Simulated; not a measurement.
# YOs2Si2, r2SCAN: a self-consistent calculation at fixed positions

Program: an electronic-structure code (development build), plane waves with its own PAW datasets. The cell is strained, with displaced atoms. It was generated, and needn't be a real material.

## Input

Lengths are in Å, energies in eV and positions fractional. Keys for the starting density, mixing and convergence are left out.

```yaml
crystal:
  lattice:
    - [0.002032, 4.063817, 0.001723]
    - [4.156759, 0.002032, -0.021718]
    - [2.104842, 2.030906, -4.876826]
  atoms:
    - { symbol: "Y", position: [0.026322, 0.028765, 0.948528] }
    - { symbol: Os, position: [0.725638, 0.227426, 0.52692] }
    - { symbol: Os, position: [0.246535, 0.692383, 0.529227] }
    - { symbol: Si, position: [0.319673, 0.335391, 0.277827] }
    - { symbol: Si, position: [0.645235, 0.641804, 0.757353] }
kpoints:
  mp_grid: { grid: [5, 5, 4], shift: [0.5, 0.5, 0.5] }
magnetization:
  spin_polarized: false
scf:
  occupations: { method: cold, width: 0.0353 }
  lower_state_search: "off"
hamiltonian:
  pseudopotentials: { kind: paw }
  xc: r2scan
basis:
  ecutwfc: 500
```

## Result

- Free energy: -27936.0447 eV per cell, -5587.2089 eV per atom (its zero depends on the PAW datasets)
- Energy extrapolated to zero smearing: -27936.0447 eV per cell
- Valence electrons: 51
- k-points at the start of the run: 50
- Spin: not polarised

Electrons near each atom are the smooth valence density's integral over a sphere (radii in Å: Y 1.40, Os 1.40, Si 1.40). The spheres may overlap, only waves up to 11 Å⁻¹ are summed, and the values aren't ionic charges.

| Atom | Electrons |
|---|---|
| Y 1 | 8.98 |
| Os 2 | 15.36 |
| Os 3 | 15.32 |
| Si 4 | 4.09 |
| Si 5 | 4.37 |

Long-wave Fourier components of the smooth valence density, as its integral over the cell times exp(-iG·r), in electrons:

| h k l | d, Å | Re | Im |
|---|---|---|---|
| 0 0 1 | 4.867 | -18.1 | 7.13 |
| 0 1 1 | 3.837 | 6.02 | 1.25 |
| 0 1 0 | 3.808 | 2.08 | -1.99 |
| 1 0 0 | 3.751 | 3.21 | -1.42 |
| 1 0 1 | 3.749 | 5.15 | 0.90 |
| 1 1 1 | 2.907 | -10.6 | -2.92 |
| 1 -1 0 | 2.904 | -10.2 | 3.08 |
| 0 1 2 | 2.571 | 3.25 | 1.93 |
| 0 1 -1 | 2.545 | 6.32 | -1.11 |
| 1 0 -1 | 2.537 | 5.56 | -1.51 |
| 1 0 2 | 2.534 | 3.31 | 2.18 |
| 1 1 2 | 2.503 | 18.9 | 1.00 |
| 1 -1 -1 | 2.503 | 18.3 | -1.11 |
| 1 1 0 | 2.489 | 17.1 | 3.43 |

This state isn't known to be the ground state.
